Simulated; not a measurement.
# Ca2Sn2Si2O10, RPBE: a self-consistent calculation at fixed positions

Program: an electronic-structure code (development build), plane waves with its own PAW datasets. The cell matches entry 9006652 of the Crystallography Open Database, at 0.986 times its volume per atom.

## Input

Lengths are in Å, energies in eV and positions fractional. Keys for the starting density, mixing and convergence are left out.

```yaml
crystal:
  lattice:
    - [-7.12667452, 0.0, 0.0]
    - [-1.31552838, -4.42779491, 3.04876349]
    - [-1.31552838, 4.42779491, 3.04876349]
  atoms:
    - { symbol: Ca, position: [0.75, 0.8372, 0.1628] }
    - { symbol: Ca, position: [0.25, 0.1628, 0.8372] }
    - { symbol: Sn, position: [0.5, 0.5, 0.5] }
    - { symbol: Sn, position: [0.0, 0.5, 0.5] }
    - { symbol: Si, position: [0.25, 0.8184, 0.1816] }
    - { symbol: Si, position: [0.75, 0.1816, 0.8184] }
    - { symbol: O, position: [0.25, 0.4134, 0.5866] }
    - { symbol: O, position: [0.75, 0.5866, 0.4134] }
    - { symbol: O, position: [0.0873, 0.10717, 0.24363] }
    - { symbol: O, position: [0.4127, 0.75637, 0.89283] }
    - { symbol: O, position: [0.9127, 0.89283, 0.75637] }
    - { symbol: O, position: [0.5873, 0.24363, 0.10717] }
    - { symbol: O, position: [0.6281, 0.17821, 0.60239] }
    - { symbol: O, position: [0.8719, 0.39761, 0.82179] }
    - { symbol: O, position: [0.3719, 0.82179, 0.39761] }
    - { symbol: O, position: [0.1281, 0.60239, 0.17821] }
kpoints:
  mp_grid: { grid: [3, 4, 4], shift: [0.0, 0.0, 0.0] }
magnetization:
  spin_polarized: false
scf:
  occupations: { method: fermi_dirac, width: 0.0216 }
  lower_state_search: "off"
hamiltonian:
  pseudopotentials: { kind: paw }
  xc: rpbe
basis:
  ecutwfc: 420
```

## Result

- Free energy: -22691.6591 eV per cell, -1418.2287 eV per atom (its zero depends on the PAW datasets)
- Energy extrapolated to zero smearing: -22691.6591 eV per cell
- Valence electrons: 116
- k-points at the start of the run: 17
- Spin: not polarised

Electrons near each atom are the smooth valence density's integral over a sphere (radii in Å: Ca 1.40, Sn 1.40, Si 1.40, O 0.95). The spheres may overlap, only waves up to 11 Å⁻¹ are summed, and the values aren't ionic charges.

| Atom | Electrons |
|---|---|
| Ca 1 | 8.54 |
| Ca 2 | 8.54 |
| Sn 3 | 12.90 |
| Sn 4 | 12.90 |
| Si 5 | 7.27 |
| Si 6 | 7.27 |
| O 7 | 5.86 |
| O 8 | 5.86 |
| O 9 | 5.88 |
| O 10 | 5.88 |
| O 11 | 5.88 |
| O 12 | 5.88 |
| O 13 | 5.88 |
| O 14 | 5.88 |
| O 15 | 5.88 |
| O 16 | 5.88 |

Long-wave Fourier components of the smooth valence density, as its integral over the cell times exp(-iG·r), in electrons:

| h k l | d, Å | Re | Im |
|---|---|---|---|
| 0 0 1 | 5.022 | -16.4 | 0.00 |
| 0 1 0 | 5.022 | -16.4 | 0.00 |
| 1 0 1 | 4.814 | 3.09 | 0.00 |
| 1 1 0 | 4.814 | -3.09 | 0.00 |
| 0 1 -1 | 4.428 | 11.4 | 0.00 |
| 1 1 -1 | 3.667 | 0.98 | 0.00 |
| 1 -1 1 | 3.667 | -0.98 | 0.00 |
| 1 0 -1 | 3.474 | 1.34 | 0.00 |
| 1 -1 0 | 3.474 | -1.34 | 0.00 |
| 2 0 1 | 3.273 | -29.2 | 0.00 |
| 2 1 0 | 3.273 | -29.2 | 0.00 |
| 2 0 0 | 3.272 | 1.01 | 0.00 |
| 0 1 1 | 3.049 | 31.5 | 0.00 |
| 2 1 1 | 2.868 | -6.24 | 0.00 |

This state isn't known to be the ground state.
